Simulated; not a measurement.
# LiRhGa2, PBEsol with spin-orbit coupling: a self-consistent calculation at fixed positions

Program: an electronic-structure code (development build), plane waves with its own PAW datasets. The cell is a known structure type with other elements put in, then strained and with its atoms displaced. It was generated, and needn't be a real material.

## Input

Lengths are in Å, energies in eV and positions fractional. Keys for the starting density, mixing and convergence are left out.

```yaml
crystal:
  lattice:
    - [0.118321, 3.038067, 3.008902]
    - [2.996065, 0.073474, 3.05375]
    - [2.993417, 3.080266, 0.076122]
  atoms:
    - { symbol: Li, position: [0.962646, 0.040611, 0.075996] }
    - { symbol: Rh, position: [0.531162, 0.498635, 0.400128], spin: 1, spin_axis: [0.69682, 0.71703, 0.01772] }
    - { symbol: Ga, position: [0.32251, 0.311508, 0.147244] }
    - { symbol: Ga, position: [0.820492, 0.777747, 0.627862] }
kpoints:
  mp_grid: { grid: [5, 5, 5], shift: [0.0, 0.5, 0.0] }
magnetization:
  noncollinear: true
  spin_orbit: true
scf:
  occupations: { method: methfessel_paxton, width: 0.2726 }
hamiltonian:
  pseudopotentials: { kind: paw_fr }
  xc: pbesol
basis:
  ecutwfc: 420
```

## Result

- Free energy: -14030.5791 eV per cell, -3507.6448 eV per atom (its zero depends on the PAW datasets)
- Energy extrapolated to zero smearing: -14030.5777 eV per cell
- Valence electrons: 46
- k-points at the start of the run: 125
- Spin: spinor wavefunctions, with every site's spin moment under 0.01 μB

Electrons near each atom are the smooth valence density's integral over a sphere (radii in Å: Li 1.40, Rh 1.40, Ga 1.40). The spheres may overlap, only waves up to 11 Å⁻¹ are summed, and the values aren't ionic charges.

| Atom | Electrons |
|---|---|
| Li 1 | 3.96 |
| Rh 2 | 16.62 |
| Ga 3 | 12.39 |
| Ga 4 | 12.43 |

Long-wave Fourier components of the smooth valence density, as its integral over the cell times exp(-iG·r), in electrons:

| h k l | d, Å | Re | Im |
|---|---|---|---|
| 1 1 1 | 3.548 | -5.76 | -6.35 |
| 0 1 0 | 3.434 | -11.9 | -0.08 |
| 0 0 1 | 3.429 | -8.73 | -8.76 |
| 1 0 0 | 3.364 | -9.66 | 2.82 |
| 1 0 1 | 3.021 | -5.93 | -0.56 |
| 1 1 0 | 2.991 | -0.98 | 10.1 |
| 0 1 1 | 2.932 | -6.28 | -2.32 |
| 1 1 2 | 2.146 | 15.3 | 14.1 |
| 1 2 1 | 2.138 | 21.0 | -2.06 |
| 2 1 1 | 2.135 | 21.2 | -5.13 |
| 0 1 -1 | 2.116 | 15.2 | -15.9 |
| 1 -1 0 | 2.065 | 22.0 | -3.08 |
| 1 0 -1 | 2.053 | 11.4 | -16.9 |
| 2 1 2 | 1.847 | -5.71 | -6.10 |

This state isn't known to be the ground state.
